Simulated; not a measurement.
# NCa2, r2SCAN: a self-consistent calculation at fixed positions

Program: an electronic-structure code (development build), plane waves with its own PAW datasets. The cell matches entry 1535922 of the Crystallography Open Database, at 1.004 times its volume per atom.

## Input

Lengths are in Å, energies in eV and positions fractional. Keys for the starting density, mixing and convergence are left out.

```yaml
crystal:
  lattice:
    - [3.557574, 0.0, 0.0]
    - [-1.778787, 3.080951, 0.0]
    - [-1.778787, 1.02698, 6.045773]
  atoms:
    - { symbol: "N", position: [0.0, 0.0, 0.0] }
    - { symbol: Ca, position: [0.2662, 0.7338, 0.7986] }
    - { symbol: Ca, position: [0.7338, 0.2662, 0.2014] }
kpoints:
  mp_grid: { grid: [6, 6, 3], shift: [0.0, 0.0, 0.0] }
magnetization:
  spin_polarized: false
scf:
  occupations: { method: fermi_dirac }
  lower_state_search: "off"
hamiltonian:
  pseudopotentials: { kind: paw }
  xc: r2scan
basis:
  ecutwfc: 500
```

## Result

- Free energy: -4030.8092 eV per cell, -1343.6031 eV per atom (its zero depends on the PAW datasets)
- Energy extrapolated to zero smearing: -4030.7991 eV per cell
- Valence electrons: 25
- k-points at the start of the run: 34
- Spin: not polarised

Electrons near each atom are the smooth valence density's integral over a sphere (radii in Å: N 1.02, Ca 1.40). The spheres may overlap, only waves up to 11 Å⁻¹ are summed, and the values aren't ionic charges.

| Atom | Electrons |
|---|---|
| N 1 | 4.83 |
| Ca 2 | 8.62 |
| Ca 3 | 8.62 |

Long-wave Fourier components of the smooth valence density, as its integral over the cell times exp(-iG·r), in electrons:

| h k l | d, Å | Re | Im |
|---|---|---|---|
| 0 0 1 | 6.046 | 9.84 | 0.00 |
| 0 1 0 | 3.037 | 2.54 | 0.00 |
| 1 0 0 | 3.037 | 2.54 | 0.00 |
| 1 -1 -1 | 3.037 | 2.54 | 0.00 |
| 0 0 2 | 3.023 | -5.55 | 0.00 |
| 0 1 1 | 2.917 | -7.31 | 0.00 |
| 1 0 -1 | 2.917 | -7.31 | 0.00 |
| 1 -1 0 | 2.917 | -7.31 | 0.00 |
| 0 1 -1 | 2.548 | 12.0 | 0.00 |
| 1 0 1 | 2.548 | 12.0 | 0.00 |
| 1 -1 -2 | 2.548 | 12.0 | 0.00 |
| 0 1 2 | 2.348 | -1.72 | 0.00 |
| 1 0 -2 | 2.348 | -1.72 | 0.00 |
| 1 -1 1 | 2.348 | -1.71 | 0.00 |

This state isn't known to be the ground state.
